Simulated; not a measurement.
# Zr4C4, r2SCAN: a self-consistent calculation at fixed positions

Program: an electronic-structure code (development build), plane waves with its own PAW datasets. The cell is strained, with displaced atoms. It was generated, and needn't be a real material.

## Input

Lengths are in Å, energies in eV and positions fractional. Keys for the starting density, mixing and convergence are left out.

```yaml
crystal:
  lattice:
    - [-4.592277, 0.007602, -0.003737]
    - [0.003737, 0.065218, 4.720166]
    - [2.290406, 4.729273, 2.42717]
  atoms:
    - { symbol: Zr, position: [0.001034, 0.014552, 2.8e-05] }
    - { symbol: Zr, position: [0.491703, 0.505344, 0.015721] }
    - { symbol: Zr, position: [0.730065, 0.747906, 0.502352] }
    - { symbol: Zr, position: [0.266582, 0.237805, 0.513705] }
    - { symbol: C, position: [0.738361, 0.257992, 0.501286] }
    - { symbol: C, position: [0.233122, 0.759704, 0.488848] }
    - { symbol: C, position: [0.992887, 0.506719, 0.998202] }
    - { symbol: C, position: [0.473153, 0.007439, 0.987532] }
kpoints:
  mp_grid: { grid: [4, 4, 4], shift: [0.0, 0.0, 0.0] }
magnetization:
  spin_polarized: false
scf:
  occupations: { method: fermi_dirac }
  lower_state_search: "off"
hamiltonian:
  pseudopotentials: { kind: paw }
  xc: r2scan
basis:
  ecutwfc: 500
```

## Result

- Free energy: -17794.4403 eV per cell, -2224.3050 eV per atom (its zero depends on the PAW datasets)
- Energy extrapolated to zero smearing: -17794.4216 eV per cell
- Valence electrons: 64
- k-points at the start of the run: 36
- Spin: not polarised

Electrons near each atom are the smooth valence density's integral over a sphere (radii in Å: Zr 1.40, C 1.06). The spheres may overlap, only waves up to 11 Å⁻¹ are summed, and the values aren't ionic charges.

| Atom | Electrons |
|---|---|
| Zr 1 | 10.33 |
| Zr 2 | 10.29 |
| Zr 3 | 10.29 |
| Zr 4 | 10.34 |
| C 5 | 3.93 |
| C 6 | 3.87 |
| C 7 | 3.88 |
| C 8 | 3.93 |

Long-wave Fourier components of the smooth valence density, as its integral over the cell times exp(-iG·r), in electrons:

| h k l | d, Å | Re | Im |
|---|---|---|---|
| 0 0 1 | 4.699 | -0.01 | 0.11 |
| 0 1 1 | 4.265 | 0.33 | 0.54 |
| 0 1 0 | 4.171 | 0.52 | -0.47 |
| 1 0 0 | 4.131 | -1.69 | -0.89 |
| 1 0 -1 | 4.121 | 1.53 | -1.36 |
| 1 -1 -1 | 3.294 | -0.06 | 1.62 |
| 1 1 0 | 3.288 | 0.05 | -1.42 |
| 1 1 1 | 2.722 | 12.1 | -1.66 |
| 1 -1 -2 | 2.719 | 11.9 | 1.98 |
| 1 -1 0 | 2.676 | 11.9 | -0.77 |
| 1 1 -1 | 2.667 | 11.8 | 1.10 |
| 0 1 2 | 2.644 | -0.60 | 0.98 |
| 1 0 1 | 2.592 | 1.32 | -0.30 |
| 1 0 -2 | 2.584 | -0.54 | -1.27 |

This state isn't known to be the ground state.
